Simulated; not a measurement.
# F6YCs2Na, r2SCAN: a self-consistent calculation at fixed positions

Program: an electronic-structure code (development build), plane waves with its own PAW datasets. The cell is strained, with displaced atoms. It was generated, and needn't be a real material.

## Input

Lengths are in Å, energies in eV and positions fractional. Keys for the starting density, mixing and convergence are left out.

```yaml
crystal:
  lattice:
    - [-0.007306, 4.523022, 4.541361]
    - [4.500478, 0.029682, 4.504373]
    - [4.455516, 4.441072, 0.074644]
  atoms:
    - { symbol: F, position: [0.75449, 0.252919, 0.24495] }
    - { symbol: F, position: [0.24774, 0.754614, 0.245481] }
    - { symbol: F, position: [0.242373, 0.759929, 0.761833] }
    - { symbol: F, position: [0.750982, 0.245219, 0.76009] }
    - { symbol: F, position: [0.251356, 0.25138, 0.751866] }
    - { symbol: F, position: [0.748716, 0.746534, 0.25629] }
    - { symbol: "Y", position: [0.998216, 0.004022, 0.000433] }
    - { symbol: Cs, position: [0.245577, 0.256979, 0.25559] }
    - { symbol: Cs, position: [0.753927, 0.746979, 0.7504] }
    - { symbol: Na, position: [0.505877, 0.500974, 0.494945] }
kpoints:
  mp_grid: { grid: [4, 4, 4], shift: [0.5, 0.0, 0.0] }
magnetization:
  spin_polarized: false
scf:
  occupations: { method: fermi_dirac }
  lower_state_search: "off"
hamiltonian:
  pseudopotentials: { kind: paw }
  xc: r2scan
basis:
  ecutwfc: 500
```

## Result

- Free energy: -21597.2038 eV per cell, -2159.7204 eV per atom (its zero depends on the PAW datasets)
- Energy extrapolated to zero smearing: -21597.2038 eV per cell
- Valence electrons: 80
- k-points at the start of the run: 32
- Spin: not polarised

Electrons near each atom are the smooth valence density's integral over a sphere (radii in Å: F 0.96, Y 1.40, Cs 1.40, Na 1.40). The spheres may overlap, only waves up to 11 Å⁻¹ are summed, and the values aren't ionic charges.

| Atom | Electrons |
|---|---|
| F 1 | 6.74 |
| F 2 | 6.74 |
| F 3 | 6.74 |
| F 4 | 6.74 |
| F 5 | 6.74 |
| F 6 | 6.74 |
| Y 7 | 8.95 |
| Cs 8 | 6.71 |
| Cs 9 | 6.71 |
| Na 10 | 8.48 |

Long-wave Fourier components of the smooth valence density, as the integral over the cell of the density times exp(-iG·r), in electrons:

| h k l | d, Å | Re | Im |
|---|---|---|---|
| 1 0 0 | 5.219 | 0.95 | 0.38 |
| 1 1 1 | 5.208 | 1.06 | -0.09 |
| 0 1 0 | 5.162 | 0.18 | -0.15 |
| 0 0 1 | 5.093 | 0.98 | -0.30 |
| 1 1 0 | 4.484 | 17.2 | -0.73 |
| 0 1 1 | 4.481 | 17.3 | 0.65 |
| 1 0 1 | 4.466 | 17.2 | -0.10 |
| 2 1 1 | 3.205 | 7.72 | -0.71 |
| 1 2 1 | 3.184 | 7.68 | 0.43 |
| 1 -1 0 | 3.182 | 7.66 | -0.61 |
| 1 0 -1 | 3.156 | 7.54 | -0.66 |
| 1 1 2 | 3.145 | 7.56 | 0.38 |
| 0 1 -1 | 3.126 | 7.41 | -1.13 |
| 2 2 1 | 2.725 | -1.16 | 0.18 |

This state isn't known to be the ground state.
